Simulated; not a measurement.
# Mg4O4H4F4, r2SCAN: a self-consistent calculation at fixed positions

Program: an electronic-structure code (development build), plane waves with its own PAW datasets. The cell is strained, with displaced atoms. It was generated, and needn't be a real material.

## Input

Lengths are in Å, energies in eV and positions fractional. Keys for the starting density, mixing and convergence are left out.

```yaml
crystal:
  lattice:
    - [10.434852, -0.065389, -0.18195]
    - [-0.019832, 3.129362, 0.008292]
    - [-0.083989, 0.012621, 4.60823]
  atoms:
    - { symbol: Mg, position: [0.132958, 0.752114, 0.513648] }
    - { symbol: Mg, position: [0.366721, 0.248864, 0.007618] }
    - { symbol: Mg, position: [0.631049, 0.75224, 0.986696] }
    - { symbol: Mg, position: [0.869062, 0.254223, 0.492028] }
    - { symbol: O, position: [0.451839, 0.743174, 0.777991] }
    - { symbol: O, position: [0.045603, 0.25503, 0.276928] }
    - { symbol: O, position: [0.953275, 0.749083, 0.713805] }
    - { symbol: O, position: [0.548054, 0.245337, 0.22069] }
    - { symbol: H, position: [0.925405, 0.753183, 0.913646] }
    - { symbol: H, position: [0.575455, 0.241982, 0.417611] }
    - { symbol: H, position: [0.425216, 0.755193, 0.589173] }
    - { symbol: H, position: [0.073394, 0.248765, 0.082683] }
    - { symbol: F, position: [0.202305, 0.253996, 0.746149] }
    - { symbol: F, position: [0.295039, 0.746513, 0.246111] }
    - { symbol: F, position: [0.704507, 0.24264, 0.749963] }
    - { symbol: F, position: [0.793225, 0.747624, 0.24733] }
kpoints:
  mp_grid: { grid: [2, 6, 4], shift: [0.5, 0.5, 0.5] }
magnetization:
  spin_polarized: false
scf:
  occupations: { method: gaussian, width: 0.0139 }
  lower_state_search: "off"
hamiltonian:
  pseudopotentials: { kind: paw }
  xc: r2scan
basis:
  ecutwfc: 500
```

## Result

- Free energy: -13302.2915 eV per cell, -831.3932 eV per atom (its zero depends on the PAW datasets)
- Energy extrapolated to zero smearing: -13302.2915 eV per cell
- Valence electrons: 96
- k-points at the start of the run: 24
- Spin: not polarised

Electrons near each atom are the smooth valence density's integral over a sphere (radii in Å: Mg 1.40, O 0.95, H 0.66, F 0.96). The spheres may overlap, only waves up to 11 Å⁻¹ are summed, and the values aren't ionic charges.

| Atom | Electrons |
|---|---|
| Mg 1 | 9.53 |
| Mg 2 | 9.49 |
| Mg 3 | 9.53 |
| Mg 4 | 9.52 |
| O 5 | 6.00 |
| O 6 | 5.95 |
| O 7 | 5.94 |
| O 8 | 5.96 |
| H 9 | 1.03 |
| H 10 | 1.12 |
| H 11 | 1.24 |
| H 12 | 1.10 |
| F 13 | 6.79 |
| F 14 | 6.78 |
| F 15 | 6.78 |
| F 16 | 6.78 |

Long-wave Fourier components of the smooth valence density, as its integral over the cell times exp(-iG·r), in electrons:

| h k l | d, Å | Re | Im |
|---|---|---|---|
| 1 0 0 | 10.429 | 0.07 | -0.06 |
| 2 0 0 | 5.215 | -4.50 | -0.27 |
| 0 0 1 | 4.606 | -0.08 | 0.54 |
| 1 0 -1 | 4.270 | -23.8 | -0.07 |
| 1 0 1 | 4.159 | -23.3 | 0.02 |
| 2 0 -1 | 3.515 | -3.04 | -0.09 |
| 3 0 0 | 3.476 | 0.32 | 0.18 |
| 2 0 1 | 3.393 | 2.46 | 0.08 |
| 0 1 0 | 3.129 | -0.22 | 0.02 |
| 1 -1 0 | 3.007 | -0.49 | 0.68 |
| 1 1 0 | 2.987 | -0.31 | 0.10 |
| 3 0 -1 | 2.824 | 20.0 | 0.15 |
| 3 0 1 | 2.728 | 20.3 | -0.63 |
| 2 -1 0 | 2.698 | -4.83 | -0.41 |

This state isn't known to be the ground state.
